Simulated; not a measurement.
# EuS2Rb, a composed functional: a self-consistent calculation at fixed positions

Program: an electronic-structure code (development build), plane waves with its own PAW datasets. The cell matches entry 4030795 of the Crystallography Open Database, at 1.037 times its volume per atom.

## Input

Lengths are in Å, energies in eV and positions fractional. Keys for the starting density, mixing and convergence are left out.

```yaml
crystal:
  lattice:
    - [2.088307, 3.617053, 0.0]
    - [-2.088307, 3.617053, 0.0]
    - [-2.088307, 1.205681, 7.723597]
  atoms:
    - { symbol: Eu, position: [0.5, 0.0, 0.5], spin: 7.0 }
    - { symbol: S, position: [0.2319, 0.5362, 0.6957] }
    - { symbol: S, position: [0.7681, 0.4638, 0.3043] }
    - { symbol: Rb, position: [0.0, 0.0, 0.0] }
kpoints:
  mp_grid: { grid: [5, 5, 3], shift: [0, 0, 0] }
magnetization:
  spin_polarized: true
scf:
  occupations: { method: gaussian, width: 0.2135 }
hamiltonian:
  pseudopotentials: { kind: paw }
  xc: { exchange: pbe, correlation: pbe, exx: { coeff: 0.194 } }
basis:
  ecutwfc: 420
```

## Result

- Free energy: -13847.8569 eV per cell, -3461.9642 eV per atom (its zero depends on the PAW datasets)
- Energy extrapolated to zero smearing: -13847.8569 eV per cell
- Valence electrons: 38
- k-points at the start of the run: 24
- Spin: collinear
- Total spin moment of the cell: about 6.0 μB

Electrons near each atom are the smooth valence density's integral over a sphere (radii in Å: Eu 1.40, S 1.32, Rb 1.40). The spheres may overlap, only waves up to 11 Å⁻¹ are summed, and the values aren't ionic charges. The spin moments are the program's own, from other spheres that don't overlap.

| Atom | Electrons | Spin moment, μB |
|---|---|---|
| Eu 1 | 14.56 | 6.16 |
| S 2 | 5.36 | -0.10 |
| S 3 | 5.36 | -0.10 |
| Rb 4 | 7.47 | -0.01 |

Long-wave Fourier components of the smooth valence density, as its integral over the cell times exp(-iG·r), in electrons:

| h k l | d, Å | Re | Im |
|---|---|---|---|
| 0 0 1 | 7.724 | -11.1 | 0.00 |
| 0 0 2 | 3.862 | 11.0 | 0.00 |
| 0 1 1 | 3.574 | -5.00 | 0.00 |
| 1 1 0 | 3.574 | -5.00 | 0.00 |
| 1 0 0 | 3.574 | -5.00 | 0.00 |
| 1 1 1 | 3.453 | 9.05 | 0.00 |
| 0 1 0 | 3.453 | 9.05 | 0.00 |
| 1 0 -1 | 3.453 | 9.05 | 0.00 |
| 1 1 -1 | 3.068 | 19.1 | 0.00 |
| 0 1 2 | 3.068 | 19.1 | 0.00 |
| 1 0 1 | 3.068 | 19.1 | 0.00 |
| 0 1 -1 | 2.851 | -2.59 | 0.00 |
| 1 0 -2 | 2.851 | -2.59 | 0.00 |
| 1 1 2 | 2.851 | -2.59 | 0.00 |

This state isn't known to be the ground state.
